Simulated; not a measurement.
# BaB2O5CuTe4Pt2, r2SCAN: a self-consistent calculation at fixed positions

Program: an electronic-structure code (development build), plane waves with its own PAW datasets. The cell is a stack of two films. It was generated, and needn't be a real material.

## Input

Lengths are in Å, energies in eV and positions fractional. Keys for the starting density, mixing and convergence are left out.

```yaml
crystal:
  lattice:
    - [4.026269, 0.024314, 0.03604]
    - [0.141703, -5.455186, 0.058618]
    - [0.116317, -0.136047, 13.08397]
  atoms:
    - { symbol: Ba, position: [0.602996, 0.226224, 0.264689] }
    - { symbol: B, position: [0.144839, 0.25937, 0.055245] }
    - { symbol: B, position: [0.027957, 0.692296, 0.316492] }
    - { symbol: O, position: [0.139387, 0.914399, 0.36633] }
    - { symbol: O, position: [0.314187, 0.446022, 0.07062] }
    - { symbol: O, position: [0.84647, 0.718796, 0.236797] }
    - { symbol: O, position: [0.102113, 0.092294, 0.129287] }
    - { symbol: O, position: [0.12078, 0.482869, 0.371498] }
    - { symbol: Cu, position: [0.064227, 0.758693, 0.092694], spin: 1.0 }
    - { symbol: Te, position: [0.044096, 0.19432, 0.669289] }
    - { symbol: Te, position: [0.553424, 0.199486, 0.929684] }
    - { symbol: Te, position: [0.033096, 0.704786, 0.493301] }
    - { symbol: Te, position: [0.551359, 0.706641, 0.758839] }
    - { symbol: Pt, position: [0.561856, 0.455948, 0.579879] }
    - { symbol: Pt, position: [0.053631, 0.456115, 0.844223] }
kpoints:
  mp_grid: { grid: [5, 4, 2], shift: [0.5, 0.0, 0.0] }
magnetization:
  spin_polarized: true
scf:
  occupations: { method: methfessel_paxton, width: 0.1591 }
hamiltonian:
  pseudopotentials: { kind: paw }
  xc: r2scan
basis:
  ecutwfc: 500
```

## Result

- Free energy: -68808.0849 eV per cell, -4587.2057 eV per atom (its zero depends on the PAW datasets)
- Energy extrapolated to zero smearing: -68808.0860 eV per cell
- Valence electrons: 165
- k-points at the start of the run: 22
- Spin: collinear, with every site's spin moment under 0.01 μB

Electrons near each atom are the smooth valence density's integral over a sphere (radii in Å: Ba 1.40, B 1.15, O 0.95, Cu 1.40, Te 1.40, Pt 1.40). The spheres may overlap, only waves up to 11 Å⁻¹ are summed, and the values aren't ionic charges.

| Atom | Electrons |
|---|---|
| Ba 1 | 7.32 |
| B 2 | 5.16 |
| B 3 | 5.51 |
| O 4 | 5.84 |
| O 5 | 5.97 |
| O 6 | 5.95 |
| O 7 | 5.93 |
| O 8 | 5.91 |
| Cu 9 | 18.63 |
| Te 10 | 14.06 |
| Te 11 | 14.15 |
| Te 12 | 14.29 |
| Te 13 | 14.07 |
| Pt 14 | 17.07 |
| Pt 15 | 17.08 |

Long-wave Fourier components of the smooth valence density, as its integral over the cell times exp(-iG·r), in electrons:

| h k l | d, Å | Re | Im |
|---|---|---|---|
| 0 0 1 | 13.080 | 4.48 | 13.3 |
| 0 0 2 | 6.540 | 0.63 | -11.5 |
| 0 1 0 | 5.455 | -29.3 | 5.24 |
| 0 1 1 | 5.073 | 26.8 | -24.9 |
| 0 1 -1 | 4.998 | -8.10 | 8.91 |
| 0 0 3 | 4.360 | -8.09 | -7.07 |
| 0 1 2 | 4.233 | 0.79 | -3.47 |
| 0 1 -2 | 4.146 | -10.2 | 5.35 |
| 1 0 0 | 4.025 | 26.2 | -13.3 |
| 1 0 1 | 3.866 | -7.22 | -24.9 |
| 1 0 -1 | 3.828 | 8.67 | 10.7 |
| 1 0 2 | 3.455 | -1.00 | -15.1 |
| 0 1 3 | 3.441 | 50.0 | -28.1 |
| 1 0 -2 | 3.402 | 4.71 | -3.85 |

This state isn't known to be the ground state.
